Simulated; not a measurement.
# Fe2F12Rb4K2, PBE +U: a self-consistent calculation at fixed positions

Program: an electronic-structure code (development build), plane waves with its own PAW datasets. The cell is a slab in vacuum. It was generated, and needn't be a real material.

## Input

Lengths are in Å, energies in eV and positions fractional. Keys for the starting density, mixing and convergence are left out.

```yaml
crystal:
  lattice:
    - [6.1996, 0.0, 0.0]
    - [-2.956477, -10.419948, 0.0]
    - [0.0, 0.0, 17.553083]
  atoms:
    - { symbol: Fe, position: [0.961122, 0.031198, 0.019462], spin: 4.0 }
    - { symbol: Fe, position: [0.669991, 0.481388, 0.158105], spin: -4.0 }
    - { symbol: F, position: [0.522034, 0.614229, 0.13085] }
    - { symbol: F, position: [0.234073, 0.072443, 0.289322] }
    - { symbol: F, position: [0.956417, 0.652712, 0.133237] }
    - { symbol: F, position: [0.713139, 0.106396, 0.284766] }
    - { symbol: F, position: [0.086158, 0.942932, 0.047852] }
    - { symbol: F, position: [0.8381, 0.40788, 0.199782] }
    - { symbol: F, position: [0.66393, 0.950363, 0.041983] }
    - { symbol: F, position: [0.389042, 0.371086, 0.21088] }
    - { symbol: F, position: [0.957425, 0.117824, 0.116944] }
    - { symbol: F, position: [0.73053, 0.554955, 0.265675] }
    - { symbol: F, position: [0.661772, 0.41937, 0.075588] }
    - { symbol: F, position: [0.379035, 0.8926, 0.20528] }
    - { symbol: Rb, position: [0.177858, 0.44449, 0.059789] }
    - { symbol: Rb, position: [0.818642, 0.854166, 0.208009] }
    - { symbol: Rb, position: [0.504821, 0.144183, 0.133509] }
    - { symbol: Rb, position: [0.181098, 0.577204, 0.280775] }
    - { symbol: K, position: [0.300465, 0.77384, 0.096996] }
    - { symbol: K, position: [0.0172, 0.232637, 0.250139] }
kpoints:
  mp_grid: { grid: [3, 2, 1], shift: [0.5, 0.5, 0.0] }
magnetization:
  spin_polarized: true
scf:
  occupations: { method: cold, width: 0.0736 }
hamiltonian:
  pseudopotentials: { kind: paw }
  xc: pbe
  hubbard:
    projectors: all-electron-ortho-atomic
    sites: [{ species: Fe, l: d, u_eff: 1.76 }]
basis:
  ecutwfc: 420
```

## Result

- Free energy: -34809.8201 eV per cell, -1740.4910 eV per atom (its zero depends on the PAW datasets)
- Energy extrapolated to zero smearing: -34809.8218 eV per cell
- Valence electrons: 170
- k-points at the start of the run: 3
- Spin: collinear
- Total spin moment of the cell: about 0.0 μB

Electrons near each atom are the smooth valence density's integral over a sphere (radii in Å: Fe 1.40, F 0.96, Rb 1.40, K 1.40). The spheres may overlap, only waves up to 11 Å⁻¹ are summed, and the values aren't ionic charges. The spin moments are the program's own, from other spheres that don't overlap.

| Atom | Electrons | Spin moment, μB |
|---|---|---|
| Fe 1 | 17.58 | 2.51 |
| Fe 2 | 17.63 | -3.34 |
| F 3 | 6.71 | -0.07 |
| F 4 | 6.49 | 0.42 |
| F 5 | 6.69 | -0.08 |
| F 6 | 6.59 | 0.25 |
| F 7 | 7.07 | 0.17 |
| F 8 | 6.84 | -0.16 |
| F 9 | 6.71 | 0.09 |
| F 10 | 6.68 | -0.12 |
| F 11 | 6.69 | 0.09 |
| F 12 | 6.67 | -0.05 |
| F 13 | 6.89 | -0.16 |
| F 14 | 6.65 | 0.06 |
| Rb 15 | 7.44 | 0.00 |
| Rb 16 | 7.44 | 0.00 |
| Rb 17 | 7.44 | 0.00 |
| Rb 18 | 7.44 | 0.00 |
| K 19 | 8.00 | 0.00 |
| K 20 | 8.03 | 0.01 |

Long-wave Fourier components of the smooth valence density, as its integral over the cell times exp(-iG·r), in electrons:

| h k l | d, Å | Re | Im |
|---|---|---|---|
| 0 0 1 | 17.553 | 81.8 | -119 |
| 0 1 0 | 10.420 | 0.53 | -6.38 |
| 0 1 1 | 8.960 | 1.46 | 15.1 |
| 0 1 -1 | 8.960 | 13.9 | -10.4 |
| 0 0 2 | 8.777 | -28.0 | -76.6 |
| 0 1 2 | 6.713 | 29.7 | 20.2 |
| 0 1 -2 | 6.713 | 19.7 | -5.60 |
| 1 0 0 | 5.964 | 10.5 | 17.8 |
| 1 -1 0 | 5.920 | 13.6 | -5.50 |
| 0 0 3 | 5.851 | -15.7 | -6.78 |
| 1 0 1 | 5.647 | 22.0 | 12.2 |
| 1 0 -1 | 5.647 | -4.57 | 9.88 |
| 1 -1 1 | 5.609 | 3.61 | -2.28 |
| 1 -1 -1 | 5.609 | 25.0 | 2.40 |

This state isn't known to be the ground state.
